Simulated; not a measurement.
# ClLuO4Bi2, PBE: a self-consistent calculation at fixed positions

Program: an electronic-structure code (development build), plane waves with its own PAW datasets. The cell is strained, with displaced atoms. It was generated, and needn't be a real material.

## Input

Lengths are in Å, energies in eV and positions fractional. Keys for the starting density, mixing and convergence are left out.

```yaml
crystal:
  lattice:
    - [3.755201, -0.005834, 0.001518]
    - [-0.005834, 3.738749, 0.010128]
    - [0.003516, 0.02346, 8.704357]
  atoms:
    - { symbol: Cl, position: [0.008383, 0.011857, 0.49669] }
    - { symbol: Lu, position: [0.977364, 0.013116, 0.995556] }
    - { symbol: O, position: [0.490346, 0.01923, 0.852495] }
    - { symbol: O, position: [0.993698, 0.473154, 0.845094] }
    - { symbol: O, position: [0.49074, 0.001534, 0.156425] }
    - { symbol: O, position: [0.988263, 0.498887, 0.150954] }
    - { symbol: Bi, position: [0.490021, 0.477521, 0.721794] }
    - { symbol: Bi, position: [0.499839, 0.492261, 0.271395] }
kpoints:
  mp_grid: { grid: [5, 5, 2], shift: [0.5, 0.5, 0.5] }
magnetization:
  spin_polarized: false
scf:
  occupations: { method: fermi_dirac, width: 0.0546 }
  lower_state_search: "off"
hamiltonian:
  pseudopotentials: { kind: paw }
  xc: pbe
basis:
  ecutwfc: 420
```

## Result

- Free energy: -42879.8655 eV per cell, -5359.9832 eV per atom (its zero depends on the PAW datasets)
- Energy extrapolated to zero smearing: -42879.8655 eV per cell
- Valence electrons: 86
- k-points at the start of the run: 25
- Spin: not polarised

Electrons near each atom are the smooth valence density's integral over a sphere (radii in Å: Cl 1.28, Lu 1.40, O 0.95, Bi 1.40). The spheres may overlap, only waves up to 11 Å⁻¹ are summed, and the values aren't ionic charges.

| Atom | Electrons |
|---|---|
| Cl 1 | 6.21 |
| Lu 2 | 23.15 |
| O 3 | 5.80 |
| O 4 | 5.79 |
| O 5 | 5.80 |
| O 6 | 5.79 |
| Bi 7 | 12.91 |
| Bi 8 | 12.97 |

Long-wave Fourier components of the smooth valence density, as its integral over the cell times exp(-iG·r), in electrons:

| h k l | d, Å | Re | Im |
|---|---|---|---|
| 0 0 1 | 8.704 | 26.3 | 0.30 |
| 0 0 2 | 4.352 | -1.79 | 0.60 |
| 1 0 0 | 3.755 | 4.59 | 1.85 |
| 0 1 0 | 3.739 | 4.83 | -5.24 |
| 1 0 1 | 3.449 | 17.6 | 3.69 |
| 1 0 -1 | 3.447 | 16.4 | 2.19 |
| 0 1 1 | 3.442 | 19.2 | -1.45 |
| 0 1 -1 | 3.429 | 15.3 | -2.17 |
| 0 0 3 | 2.901 | 3.30 | 2.05 |
| 1 0 2 | 2.844 | 33.6 | 4.04 |
| 0 1 2 | 2.844 | 34.9 | 2.01 |
| 1 0 -2 | 2.842 | 33.8 | 1.24 |
| 0 1 -2 | 2.828 | 32.8 | -1.76 |
| 1 -1 0 | 2.654 | 15.6 | 2.01 |

This state isn't known to be the ground state.
